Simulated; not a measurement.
# K2PdO3, PBE with spin-orbit coupling: a self-consistent calculation at fixed positions

Program: an electronic-structure code (development build), plane waves with its own PAW datasets. The cell is a known structure type with other elements put in, at an estimated volume. It was generated, and needn't be a real material.

## Input

Lengths are in Å, energies in eV and positions fractional. Keys for the starting density, mixing and convergence are left out.

```yaml
crystal:
  lattice:
    - [0.0, 0.0, 3.879265]
    - [0.0, -4.125802, 0.0]
    - [6.742349, 2.062901, -1.939632]
  atoms:
    - { symbol: K, position: [0.3539, 0.3539, 0.7078] }
    - { symbol: K, position: [0.6461, 0.6461, 0.2922] }
    - { symbol: Pd, position: [0.0, 0.0, 0.0], spin: 1, spin_axis: [0.92199, 0.28209, -0.26524] }
    - { symbol: O, position: [0.0, 0.5, 0.0] }
    - { symbol: O, position: [0.1519, 0.1519, 0.3038] }
    - { symbol: O, position: [0.8481, 0.8481, 0.6962] }
kpoints:
  mp_grid: { grid: [5, 5, 3], shift: [0.0, 0.5, 0.0] }
magnetization:
  noncollinear: true
  spin_orbit: true
scf:
  occupations: { method: fermi_dirac, width: 0.0203 }
hamiltonian:
  pseudopotentials: { kind: paw_fr }
  xc: pbe
basis:
  ecutwfc: 420
```

## Result

- Free energy: -11750.2848 eV per cell, -1958.3808 eV per atom (its zero depends on the PAW datasets)
- Energy extrapolated to zero smearing: -11750.2820 eV per cell
- Valence electrons: 54
- k-points at the start of the run: 38
- Spin: spinor wavefunctions
- Total spin moment of the cell: about (0.1, 2.0, 0.0) μB

Electrons near each atom are the smooth valence density's integral over a sphere (radii in Å: K 1.40, Pd 1.40, O 0.95). The spheres may overlap, only waves up to 11 Å⁻¹ are summed, and the values aren't ionic charges. The spin moments are the program's own, under a smooth weight round each atom that overlaps its neighbours', so an atom can show some of a neighbour's spin and they needn't add up to the total.

| Atom | Electrons | Spin moment (x, y, z), μB |
|---|---|---|
| K 1 | 7.88 | 0.00, 0.01, 0.00 |
| K 2 | 7.88 | 0.00, 0.01, 0.00 |
| Pd 3 | 17.27 | 0.03, 0.56, -0.01 |
| O 4 | 5.54 | 0.02, 0.32, -0.01 |
| O 5 | 5.45 | 0.02, 0.51, -0.01 |
| O 6 | 5.45 | 0.02, 0.51, -0.01 |

Long-wave Fourier components of the smooth valence density, as its integral over the cell times exp(-iG·r), in electrons:

| h k l | d, Å | Re | Im |
|---|---|---|---|
| 0 0 1 | 6.742 | 14.1 | 0.00 |
| 0 1 0 | 3.945 | 6.83 | 0.00 |
| 0 1 -1 | 3.945 | 6.83 | 0.00 |
| 1 0 0 | 3.728 | 16.7 | 0.00 |
| 1 0 -1 | 3.728 | 16.7 | 0.00 |
| 0 0 2 | 3.371 | 0.07 | 0.00 |
| 0 1 1 | 3.039 | 7.96 | 0.00 |
| 0 1 -2 | 3.039 | 7.96 | 0.00 |
| 1 0 1 | 2.937 | 16.3 | 0.00 |
| 1 0 -2 | 2.937 | 16.3 | 0.00 |
| 1 1 -1 | 2.826 | 24.7 | 0.00 |
| 1 -1 0 | 2.826 | 24.7 | 0.00 |
| 1 1 0 | 2.607 | 1.15 | 0.00 |
| 1 -1 1 | 2.607 | 1.15 | 0.00 |

This state isn't known to be the ground state.
